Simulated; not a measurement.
# Rh2MnGa, PBE: a self-consistent calculation at fixed positions

Program: an electronic-structure code (development build), plane waves with its own PAW datasets. The cell is a known structure type with other elements put in, then strained and with its atoms displaced. It was generated, and needn't be a real material.

## Input

Lengths are in Å, energies in eV and positions fractional. Keys for the starting density, mixing and convergence are left out.

```yaml
crystal:
  lattice:
    - [-0.01241, 3.036661, 3.032656]
    - [2.948172, 0.042334, 2.977912]
    - [2.965338, 2.999084, 0.025168]
  atoms:
    - { symbol: Rh, position: [0.203727, 0.217591, 0.312267] }
    - { symbol: Rh, position: [0.760648, 0.725168, 0.774991] }
    - { symbol: Mn, position: [0.972506, 0.985086, 0.028168] }
    - { symbol: Ga, position: [0.386721, 0.518838, 0.625656] }
kpoints:
  mp_grid: { grid: [5, 5, 5], shift: [0.5, 0.0, 0.5] }
magnetization:
  spin_polarized: false
scf:
  occupations: { method: fermi_dirac }
  lower_state_search: "off"
hamiltonian:
  pseudopotentials: { kind: paw }
  xc: pbe
basis:
  ecutwfc: 420
```

## Result

- Free energy: -20487.1138 eV per cell, -5121.7784 eV per atom (its zero depends on the PAW datasets)
- Energy extrapolated to zero smearing: -20486.9594 eV per cell
- Valence electrons: 62
- k-points at the start of the run: 63
- Spin: not polarised

Electrons near each atom are the smooth valence density's integral over a sphere (radii in Å: Rh 1.40, Mn 1.40, Ga 1.40). The spheres may overlap, only waves up to 11 Å⁻¹ are summed, and the values aren't ionic charges.

| Atom | Electrons |
|---|---|
| Rh 1 | 16.50 |
| Rh 2 | 16.57 |
| Mn 3 | 14.85 |
| Ga 4 | 12.86 |

Long-wave Fourier components of the smooth valence density, as the integral over the cell of the density times exp(-iG·r), in electrons:

| h k l | d, Å | Re | Im |
|---|---|---|---|
| 1 0 0 | 3.486 | 8.00 | -3.99 |
| 1 1 1 | 3.466 | -0.40 | 2.88 |
| 0 0 1 | 3.428 | 1.53 | 5.68 |
| 0 1 0 | 3.402 | 2.06 | 2.30 |
| 1 0 1 | 2.996 | -1.62 | 2.74 |
| 1 1 0 | 2.992 | -2.52 | 1.81 |
| 0 1 1 | 2.963 | -5.21 | -6.04 |
| 2 1 1 | 2.146 | 28.2 | 7.50 |
| 1 0 -1 | 2.116 | 20.7 | 15.1 |
| 1 1 2 | 2.108 | 25.7 | -10.3 |
| 1 -1 0 | 2.105 | 26.8 | 4.94 |
| 1 2 1 | 2.095 | 28.4 | 1.98 |
| 0 1 -1 | 2.089 | 25.7 | 12.7 |
| 2 1 0 | 1.821 | 0.52 | -4.98 |

This state isn't known to be the ground state. Spin polarisation was switched off, and a magnetic state may lie much lower.
